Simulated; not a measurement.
# Ge2Cl6Rb2, r2SCAN: a self-consistent calculation at fixed positions

Program: an electronic-structure code (development build), plane waves with its own PAW datasets. The cell is strained, with displaced atoms. It was generated, and needn't be a real material.

## Input

Lengths are in Å, energies in eV and positions fractional. Keys for the starting density, mixing and convergence are left out.

```yaml
crystal:
  lattice:
    - [8.083816, -0.04912, -0.05482]
    - [-0.042682, 7.075191, -0.012724]
    - [-1.68952, -0.000168, 5.70648]
  atoms:
    - { symbol: Ge, position: [0.107367, 0.259562, 0.070395] }
    - { symbol: Ge, position: [0.887908, 0.749512, 0.929233] }
    - { symbol: Cl, position: [0.131855, 0.254334, 0.679973] }
    - { symbol: Cl, position: [0.887394, 0.735489, 0.319837] }
    - { symbol: Cl, position: [0.331098, 0.996765, 0.177394] }
    - { symbol: Cl, position: [0.672298, 0.522408, 0.801449] }
    - { symbol: Cl, position: [0.676382, 0.987743, 0.798686] }
    - { symbol: Cl, position: [0.317834, 0.496456, 0.212579] }
    - { symbol: Rb, position: [0.697672, 0.248482, 0.327123] }
    - { symbol: Rb, position: [0.312502, 0.748393, 0.69669] }
kpoints:
  mp_grid: { grid: [3, 3, 3], shift: [0.5, 0.0, 0.5] }
magnetization:
  spin_polarized: false
scf:
  occupations: { method: fermi_dirac }
  lower_state_search: "off"
hamiltonian:
  pseudopotentials: { kind: paw }
  xc: r2scan
basis:
  ecutwfc: 500
```

## Result

- Free energy: -21677.7290 eV per cell, -2167.7729 eV per atom (its zero depends on the PAW datasets)
- Energy extrapolated to zero smearing: -21677.7290 eV per cell
- Valence electrons: 88
- k-points at the start of the run: 14
- Spin: not polarised

Electrons near each atom are the smooth valence density's integral over a sphere (radii in Å: Ge 1.40, Cl 1.28, Rb 1.40). The spheres may overlap, only waves up to 11 Å⁻¹ are summed, and the values aren't ionic charges.

| Atom | Electrons |
|---|---|
| Ge 1 | 12.54 |
| Ge 2 | 12.71 |
| Cl 3 | 6.20 |
| Cl 4 | 6.22 |
| Cl 5 | 6.18 |
| Cl 6 | 6.24 |
| Cl 7 | 6.22 |
| Cl 8 | 6.21 |
| Rb 9 | 7.44 |
| Rb 10 | 7.45 |

Long-wave Fourier components of the smooth valence density, as its integral over the cell times exp(-iG·r), in electrons:

| h k l | d, Å | Re | Im |
|---|---|---|---|
| 1 0 0 | 7.735 | 12.0 | -0.15 |
| 0 1 0 | 7.075 | -1.43 | 1.39 |
| 0 0 1 | 5.695 | 19.1 | 0.64 |
| 1 0 -1 | 5.395 | 18.8 | 0.44 |
| 1 -1 0 | 5.254 | 10.2 | 1.29 |
| 1 1 0 | 5.188 | -13.0 | -0.08 |
| 0 1 -1 | 4.444 | 13.1 | 0.33 |
| 0 1 1 | 4.428 | -11.8 | 2.13 |
| 1 -1 -1 | 4.301 | 16.9 | -1.92 |
| 1 1 -1 | 4.279 | -18.9 | -0.70 |
| 1 0 1 | 4.058 | 4.40 | -1.59 |
| 2 0 0 | 3.868 | -14.6 | 0.52 |
| 2 0 -1 | 3.745 | -3.23 | 1.68 |
| 0 2 0 | 3.537 | -22.2 | 0.27 |

This state isn't known to be the ground state.
